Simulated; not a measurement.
# O8Na6P2, r2SCAN: a self-consistent calculation at fixed positions

Program: an electronic-structure code (development build), plane waves with its own PAW datasets. The cell is a known structure type with other elements put in, then strained and with its atoms displaced. It was generated, and needn't be a real material.

## Input

Lengths are in Å, energies in eV and positions fractional. Keys for the starting density, mixing and convergence are left out.

```yaml
crystal:
  lattice:
    - [5.65408, -0.129944, 0.002197]
    - [-0.147883, 6.415847, 0.056192]
    - [-1.75395, 0.083896, 5.276526]
  atoms:
    - { symbol: O, position: [0.21926, 0.333185, 0.418519] }
    - { symbol: O, position: [0.759092, 0.350492, 0.037934] }
    - { symbol: O, position: [0.751086, 0.647893, 0.516242] }
    - { symbol: O, position: [0.263046, 0.654515, 0.972697] }
    - { symbol: Na, position: [0.529632, 0.377408, 0.25148] }
    - { symbol: Na, position: [0.465069, 0.606754, 0.742302] }
    - { symbol: P, position: [0.010077, 0.136672, 0.308089] }
    - { symbol: P, position: [0.983842, 0.922997, 0.777398] }
    - { symbol: O, position: [0.257394, 0.092625, 0.015015] }
    - { symbol: O, position: [0.797019, 0.116952, 0.525339] }
    - { symbol: O, position: [0.796651, 0.867788, 0.998033] }
    - { symbol: O, position: [0.187003, 0.934408, 0.470508] }
    - { symbol: Na, position: [0.482653, 0.861825, 0.23291] }
    - { symbol: Na, position: [0.505902, 0.142653, 0.764009] }
    - { symbol: Na, position: [0.971215, 0.613129, 0.245616] }
    - { symbol: Na, position: [0.008325, 0.393348, 0.765415] }
kpoints:
  mp_grid: { grid: [4, 3, 4], shift: [0.5, 0.0, 0.5] }
magnetization:
  spin_polarized: false
scf:
  occupations: { method: fermi_dirac }
  lower_state_search: "off"
hamiltonian:
  pseudopotentials: { kind: paw }
  xc: r2scan
basis:
  ecutwfc: 500
```

## Result

- Free energy: -14999.1244 eV per cell, -937.4453 eV per atom (its zero depends on the PAW datasets)
- Energy extrapolated to zero smearing: -14999.1069 eV per cell
- Valence electrons: 112
- k-points at the start of the run: 24
- Spin: not polarised

Electrons near each atom are the smooth valence density's integral over a sphere (radii in Å: O 0.95, Na 1.40, P 1.39). The spheres may overlap, only waves up to 11 Å⁻¹ are summed, and the values aren't ionic charges.

| Atom | Electrons |
|---|---|
| O 1 | 5.76 |
| O 2 | 5.57 |
| O 3 | 5.52 |
| O 4 | 5.56 |
| Na 5 | 8.64 |
| Na 6 | 8.58 |
| P 7 | 5.60 |
| P 8 | 4.56 |
| O 9 | 5.57 |
| O 10 | 5.64 |
| O 11 | 5.57 |
| O 12 | 5.68 |
| Na 13 | 8.73 |
| Na 14 | 8.54 |
| Na 15 | 8.65 |
| Na 16 | 8.52 |

Long-wave Fourier components of the smooth valence density, as the integral over the cell of the density times exp(-iG·r), in electrons:

| h k l | d, Å | Re | Im |
|---|---|---|---|
| 0 1 0 | 6.410 | -3.83 | -2.12 |
| 1 0 0 | 5.363 | -2.91 | 0.32 |
| 0 0 1 | 5.277 | 2.34 | -3.02 |
| 1 0 -1 | 4.542 | -4.02 | -0.72 |
| 1 -1 0 | 4.193 | -2.82 | -2.95 |
| 0 1 1 | 4.108 | 3.57 | 3.14 |
| 0 1 -1 | 4.040 | -5.24 | 2.31 |
| 1 1 0 | 4.038 | -2.91 | -3.37 |
| 1 -1 -1 | 3.791 | 2.08 | -0.47 |
| 1 1 -1 | 3.627 | 2.23 | -0.54 |
| 1 0 1 | 3.281 | -3.15 | -1.60 |
| 0 2 0 | 3.205 | 0.47 | -1.35 |
| 1 -1 1 | 2.936 | -17.7 | -2.20 |
| 1 1 1 | 2.905 | 0.84 | 4.67 |

This state isn't known to be the ground state.
